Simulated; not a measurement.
# Rh6Hf, a composed functional: a self-consistent calculation at fixed positions

Program: an electronic-structure code (development build), plane waves with its own PAW datasets. The cell is a crystal's, with a point defect. It was generated, and needn't be a real material.

## Input

Lengths are in Å, energies in eV and positions fractional. Keys for the starting density, mixing and convergence are left out.

```yaml
crystal:
  lattice:
    - [3.804752, -0.028832, -3.710018]
    - [-0.02132, 3.906684, 0.007512]
    - [3.888441, -0.013808, 3.793707]
  atoms:
    - { symbol: Rh, position: [0.249221, 0.512561, 0.75046] }
    - { symbol: Rh, position: [0.746496, 0.502537, 0.25759] }
    - { symbol: Rh, position: [0.003977, 0.024967, 0.507848] }
    - { symbol: Rh, position: [0.496985, 0.030721, 0.994413] }
    - { symbol: Rh, position: [0.234123, 0.495564, 0.240448] }
    - { symbol: Rh, position: [0.765312, 0.488877, 0.743841] }
    - { symbol: Hf, position: [0.493683, 0.992251, 0.478101] }
kpoints:
  mp_grid: { grid: [4, 5, 4], shift: [0.5, 0.5, 0.0] }
magnetization:
  spin_polarized: false
scf:
  occupations: { method: fermi_dirac }
  lower_state_search: "off"
hamiltonian:
  pseudopotentials: { kind: paw }
  xc:
    exchange: { pbe: { weight: 1.0, kappa: 0.625, mu: 0.1976 } }
    correlation: lyp
basis:
  ecutwfc: 420
```

## Result

- Free energy: -53957.5513 eV per cell, -7708.2216 eV per atom (its zero depends on the PAW datasets)
- Energy extrapolated to zero smearing: -53957.4152 eV per cell
- Valence electrons: 128
- k-points at the start of the run: 40
- Spin: not polarised

Electrons near each atom are the smooth valence density's integral over a sphere (radii in Å: Rh 1.40, Hf 1.40). The spheres may overlap, only waves up to 11 Å⁻¹ are summed, and the values aren't ionic charges.

| Atom | Electrons |
|---|---|
| Rh 1 | 16.40 |
| Rh 2 | 16.43 |
| Rh 3 | 16.45 |
| Rh 4 | 16.35 |
| Rh 5 | 16.40 |
| Rh 6 | 16.38 |
| Hf 7 | 24.41 |

Long-wave Fourier components of the smooth valence density, as its integral over the cell times exp(-iG·r), in electrons:

| h k l | d, Å | Re | Im |
|---|---|---|---|
| 0 0 1 | 5.431 | -22.7 | -1.85 |
| 1 0 0 | 5.312 | -19.8 | -1.53 |
| 0 1 0 | 3.906 | -5.69 | -3.51 |
| 1 0 1 | 3.846 | -5.36 | 2.22 |
| 1 0 -1 | 3.751 | -5.36 | -4.20 |
| 0 1 -1 | 3.179 | -17.6 | 0.26 |
| 0 1 1 | 3.164 | -17.4 | -2.78 |
| 1 -1 0 | 3.163 | -20.9 | -0.63 |
| 1 1 0 | 3.131 | -18.5 | -1.79 |
| 1 -1 1 | 2.756 | -3.32 | -1.81 |
| 1 1 1 | 2.725 | -3.51 | 10.4 |
| 0 0 2 | 2.715 | -3.84 | 3.21 |
| 1 -1 -1 | 2.711 | -3.00 | -2.29 |
| 1 1 -1 | 2.700 | -2.98 | 2.35 |

This state isn't known to be the ground state.
